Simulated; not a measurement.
# Si2Pd2La, PBE: a self-consistent calculation at fixed positions

Program: an electronic-structure code (development build), plane waves with its own PAW datasets. The cell is a known structure type with other elements put in, at an estimated volume. It was generated, and needn't be a real material.

## Input

Lengths are in Å, energies in eV and positions fractional. Keys for the starting density, mixing and convergence are left out.

```yaml
crystal:
  lattice:
    - [0.0, 4.242711, 0.0]
    - [4.242711, 0.0, 0.0]
    - [2.121356, 2.121356, -4.863219]
  atoms:
    - { symbol: Si, position: [0.375, 0.375, 0.25] }
    - { symbol: Si, position: [0.625, 0.625, 0.75] }
    - { symbol: Pd, position: [0.75, 0.25, 0.5] }
    - { symbol: Pd, position: [0.25, 0.75, 0.5] }
    - { symbol: La, position: [0.0, 0.0, 0.0] }
kpoints:
  mp_grid: { grid: [5, 5, 4], shift: [0.0, 0.0, 0.5] }
magnetization:
  spin_polarized: false
scf:
  occupations: { method: fermi_dirac, width: 0.0141 }
  lower_state_search: "off"
hamiltonian:
  pseudopotentials: { kind: paw }
  xc: pbe
basis:
  ecutwfc: 420
```

## Result

- Free energy: -21471.9180 eV per cell, -4294.3836 eV per atom (its zero depends on the PAW datasets)
- Energy extrapolated to zero smearing: -21471.9175 eV per cell
- Valence electrons: 55
- k-points at the start of the run: 30
- Spin: not polarised

Electrons near each atom are the smooth valence density's integral over a sphere (radii in Å: Si 1.40, Pd 1.40, La 1.40). The spheres may overlap, only waves up to 11 Å⁻¹ are summed, and the values aren't ionic charges.

| Atom | Electrons |
|---|---|
| Si 1 | 3.70 |
| Si 2 | 3.70 |
| Pd 3 | 17.59 |
| Pd 4 | 17.59 |
| La 5 | 8.25 |

Long-wave Fourier components of the smooth valence density, as its integral over the cell times exp(-iG·r), in electrons:

| h k l | d, Å | Re | Im |
|---|---|---|---|
| 0 0 1 | 4.863 | -22.9 | 0.00 |
| 0 1 1 | 3.889 | 3.10 | 0.00 |
| 1 0 1 | 3.889 | 3.10 | 0.00 |
| 0 1 0 | 3.889 | 3.09 | 0.00 |
| 1 0 0 | 3.889 | 3.09 | 0.00 |
| 1 -1 0 | 3.000 | -17.2 | 0.00 |
| 1 1 1 | 3.000 | -17.2 | 0.00 |
| 0 1 2 | 2.576 | 3.80 | 0.00 |
| 0 1 -1 | 2.576 | 3.79 | 0.00 |
| 1 0 2 | 2.576 | 3.80 | 0.00 |
| 1 0 -1 | 2.576 | 3.79 | 0.00 |
| 1 1 0 | 2.553 | 23.0 | 0.00 |
| 1 1 2 | 2.553 | 23.0 | 0.00 |
| 1 -1 1 | 2.553 | 23.0 | 0.00 |

This state isn't known to be the ground state.
